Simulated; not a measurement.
# F3GdK, PBE with spin-orbit coupling: a self-consistent calculation at fixed positions

Program: an electronic-structure code (development build), plane waves with its own PAW datasets. The cell is a crystal's, with a point defect. It was generated, and needn't be a real material.

## Input

Lengths are in Å, energies in eV and positions fractional. Keys for the starting density, mixing and convergence are left out.

```yaml
crystal:
  lattice:
    - [4.486332, -0.015957, 0.0909]
    - [-0.015957, 4.517668, -0.014457]
    - [0.0909, -0.014457, 4.503357]
  atoms:
    - { symbol: F, position: [0.502217, 0.492995, 0.49238] }
    - { symbol: Gd, position: [0.501386, 0.504846, 0.999308], spin: 7, spin_axis: [0.02018, -0.00321, 0.99979] }
    - { symbol: F, position: [0.996914, 0.501175, 0.501839] }
    - { symbol: F, position: [0.511556, 0.003881, 0.51009] }
    - { symbol: K, position: [0.008106, 0.999603, 0.00309] }
kpoints:
  mp_grid: { grid: [4, 4, 4], shift: [0.5, 0.5, 0.5] }
magnetization:
  noncollinear: true
  spin_orbit: true
scf:
  occupations: { method: methfessel_paxton, width: 0.2161 }
hamiltonian:
  pseudopotentials: { kind: paw_fr }
  xc: pbe
basis:
  ecutwfc: 420
```

## Result

- Free energy: -13305.9108 eV per cell, -2661.1822 eV per atom (its zero depends on the PAW datasets)
- Energy extrapolated to zero smearing: -13305.9123 eV per cell
- Valence electrons: 48
- k-points at the start of the run: 64
- Spin: spinor wavefunctions
- Total spin moment of the cell: about (-0.1, 0.0, 7.2) μB

Electrons near each atom are the smooth valence density's integral over a sphere (radii in Å: F 0.96, Gd 1.40, K 1.40). The spheres may overlap, only waves up to 11 Å⁻¹ are summed, and the values aren't ionic charges. The spin moments are the program's own, under a smooth weight round each atom that overlaps its neighbours', so an atom can show some of a neighbour's spin and they needn't add up to the total.

| Atom | Electrons | Spin moment (x, y, z), μB |
|---|---|---|
| F 1 | 6.73 | 0.00, 0.00, 0.16 |
| Gd 2 | 15.65 | -0.08, 0.00, 6.47 |
| F 3 | 6.62 | 0.00, 0.00, 0.01 |
| F 4 | 6.62 | 0.00, 0.00, 0.01 |
| K 5 | 7.87 | 0.00, 0.00, 0.04 |

Long-wave Fourier components of the smooth valence density, as its integral over the cell times exp(-iG·r), in electrons:

| h k l | d, Å | Re | Im |
|---|---|---|---|
| 0 1 0 | 4.518 | -13.3 | 0.05 |
| 0 0 1 | 4.500 | 0.56 | 0.11 |
| 1 0 0 | 4.484 | -13.2 | 0.46 |
| 1 0 1 | 3.243 | -0.08 | -0.96 |
| 0 1 -1 | 3.198 | 0.00 | 0.26 |
| 1 -1 0 | 3.193 | 10.5 | -0.24 |
| 0 1 1 | 3.179 | -0.01 | 1.12 |
| 1 1 0 | 3.171 | 10.4 | -0.03 |
| 1 0 -1 | 3.114 | 0.00 | -0.60 |
| 1 -1 1 | 2.646 | 18.8 | -0.54 |
| 1 1 1 | 2.623 | 18.7 | -1.83 |
| 1 -1 -1 | 2.564 | 18.3 | 0.81 |
| 1 1 -1 | 2.563 | 18.3 | -0.47 |
| 0 2 0 | 2.259 | 25.0 | -0.35 |

This state isn't known to be the ground state.
